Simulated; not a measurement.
# O8P2Sc2, PBE: a self-consistent calculation at fixed positions

Program: an electronic-structure code (development build), plane waves with its own PAW datasets. The cell is strained, with displaced atoms. It was generated, and needn't be a real material.

## Input

Lengths are in Å, energies in eV and positions fractional. Keys for the starting density, mixing and convergence are left out.

```yaml
crystal:
  lattice:
    - [-3.251041, 3.233111, 2.81601]
    - [3.291158, -3.232424, 2.86076]
    - [3.283047, 3.26443, -2.81523]
  atoms:
    - { symbol: O, position: [0.529707, 0.318787, 0.180805] }
    - { symbol: O, position: [0.082363, 0.404933, 0.306492] }
    - { symbol: O, position: [0.139714, 0.331083, 0.795112] }
    - { symbol: O, position: [0.08626, 0.786712, 0.690838] }
    - { symbol: O, position: [0.220588, 0.901058, 0.312422] }
    - { symbol: O, position: [0.665836, 0.496081, 0.830875] }
    - { symbol: O, position: [0.598533, 0.908817, 0.686228] }
    - { symbol: O, position: [0.642576, 0.829593, 0.192984] }
    - { symbol: P, position: [0.505011, 0.496287, 0.985215] }
    - { symbol: P, position: [0.203899, 0.724155, 0.456003] }
    - { symbol: Sc, position: [0.018387, 0.004056, 0.048601] }
    - { symbol: Sc, position: [0.760681, 0.244789, 0.496936] }
kpoints:
  mp_grid: { grid: [4, 4, 4], shift: [0.5, 0.5, 0.5] }
magnetization:
  spin_polarized: false
scf:
  occupations: { method: fermi_dirac }
  lower_state_search: "off"
hamiltonian:
  pseudopotentials: { kind: paw }
  xc: pbe
basis:
  ecutwfc: 420
```

## Result

- Free energy: -10332.8018 eV per cell, -861.0668 eV per atom (its zero depends on the PAW datasets)
- Energy extrapolated to zero smearing: -10332.8018 eV per cell
- Valence electrons: 80
- k-points at the start of the run: 32
- Spin: not polarised

Electrons near each atom are the smooth valence density's integral over a sphere (radii in Å: O 0.95, P 1.39, Sc 1.40). The spheres may overlap, only waves up to 11 Å⁻¹ are summed, and the values aren't ionic charges.

| Atom | Electrons |
|---|---|
| O 1 | 5.88 |
| O 2 | 6.09 |
| O 3 | 5.90 |
| O 4 | 5.86 |
| O 5 | 6.19 |
| O 6 | 6.15 |
| O 7 | 5.75 |
| O 8 | 5.96 |
| P 9 | 10.27 |
| P 10 | 10.35 |
| Sc 11 | 10.01 |
| Sc 12 | 9.98 |

Long-wave Fourier components of the smooth valence density, as the integral over the cell of the density times exp(-iG·r), in electrons:

| h k l | d, Å | Re | Im |
|---|---|---|---|
| 0 0 1 | 4.644 | 0.00 | -3.07 |
| 1 -1 0 | 4.598 | -0.36 | -0.47 |
| 0 1 0 | 4.326 | 3.15 | -2.21 |
| 1 0 0 | 4.275 | 4.37 | 2.74 |
| 0 1 -1 | 4.274 | 1.78 | 4.71 |
| 1 0 -1 | 4.267 | 1.55 | -1.57 |
| 1 -1 -1 | 3.287 | 22.8 | -2.73 |
| 1 -1 1 | 3.249 | 20.9 | -1.77 |
| 1 1 -1 | 2.838 | -0.01 | 0.59 |
| 0 1 1 | 2.627 | -2.20 | -2.90 |
| 1 -2 0 | 2.611 | -2.40 | -0.45 |
| 1 0 1 | 2.606 | -3.55 | 0.30 |
| 1 0 -2 | 2.600 | -1.76 | 2.42 |
| 0 1 -2 | 2.593 | -1.08 | 4.64 |

This state isn't known to be the ground state.
